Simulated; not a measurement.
# FeNi, PBE: a self-consistent calculation at fixed positions

Program: an electronic-structure code (development build), plane waves with its own PAW datasets. The cell is a known structure type with other elements put in, at an estimated volume. It was generated, and needn't be a real material.

## Input

Lengths are in Å, energies in eV and positions fractional. Keys for the starting density, mixing and convergence are left out.

```yaml
crystal:
  lattice:
    - [2.90081799, 0.0, 0.0]
    - [0.0, 2.90081799, 0.0]
    - [0.0, 0.0, 2.90081799]
  atoms:
    - { symbol: Fe, position: [0.0, 0.0, 0.0], spin: 2.59, spin_axis: [0.0, 0.0, 1.0] }
    - { symbol: Ni, position: [0.5, 0.5, 0.5], spin: 1.29, spin_axis: [0.86603, 0.0, 0.5] }
kpoints:
  mp_grid: { grid: [6, 6, 6], shift: [0.0, 0.0, 0.0] }
magnetization:
  noncollinear: true
  spin_orbit: false
scf:
  occupations: { method: fermi_dirac }
hamiltonian:
  pseudopotentials: { kind: paw }
  xc: pbe
basis:
  ecutwfc: 420
```

## Result

The moments were held by a constraint that the input above leaves out: spin_locking {"lock_directions": true}.

- Free energy: -10319.9095 eV per cell, -5159.9548 eV per atom (its zero depends on the PAW datasets)
- Energy extrapolated to zero smearing: -10319.8505 eV per cell
- Valence electrons: 34
- k-points at the start of the run: 20
- Spin: spinor wavefunctions
- Total spin moment of the cell: about (0.5, 0.0, 3.2) μB

Electrons near each atom are the smooth valence density's integral over a sphere (radii in Å: Fe 1.40, Ni 1.38). The spheres may overlap, only waves up to 11 Å⁻¹ are summed, and the values aren't ionic charges. The spin moments are the program's own, under a smooth weight round each atom that overlaps its neighbours', so an atom can show some of a neighbour's spin and they needn't add up to the total.

| Atom | Electrons | Spin moment (x, y, z), μB |
|---|---|---|
| Fe 1 | 15.54 | 0.00, 0.00, 2.83 |
| Ni 2 | 17.69 | 0.48, 0.00, 0.34 |

Long-wave Fourier components of the smooth valence density, as the integral over the cell of the density times exp(-iG·r), in electrons:

| h k l | d, Å | Re | Im |
|---|---|---|---|
| 0 0 1 | 2.901 | -2.23 | 0.00 |
| 0 1 0 | 2.901 | -2.23 | 0.00 |
| 1 0 0 | 2.901 | -2.23 | 0.00 |
| 0 1 1 | 2.051 | 19.2 | 0.00 |
| 0 1 -1 | 2.051 | 19.2 | 0.00 |
| 1 0 1 | 2.051 | 19.2 | 0.00 |
| 1 0 -1 | 2.051 | 19.2 | 0.00 |
| 1 1 0 | 2.051 | 19.2 | 0.00 |
| 1 -1 0 | 2.051 | 19.2 | 0.00 |
| 1 1 1 | 1.675 | -1.93 | 0.00 |
| 1 1 -1 | 1.675 | -1.93 | 0.00 |
| 1 -1 1 | 1.675 | -1.93 | 0.00 |
| 1 -1 -1 | 1.675 | -1.93 | 0.00 |
| 0 0 2 | 1.450 | 13.1 | 0.00 |
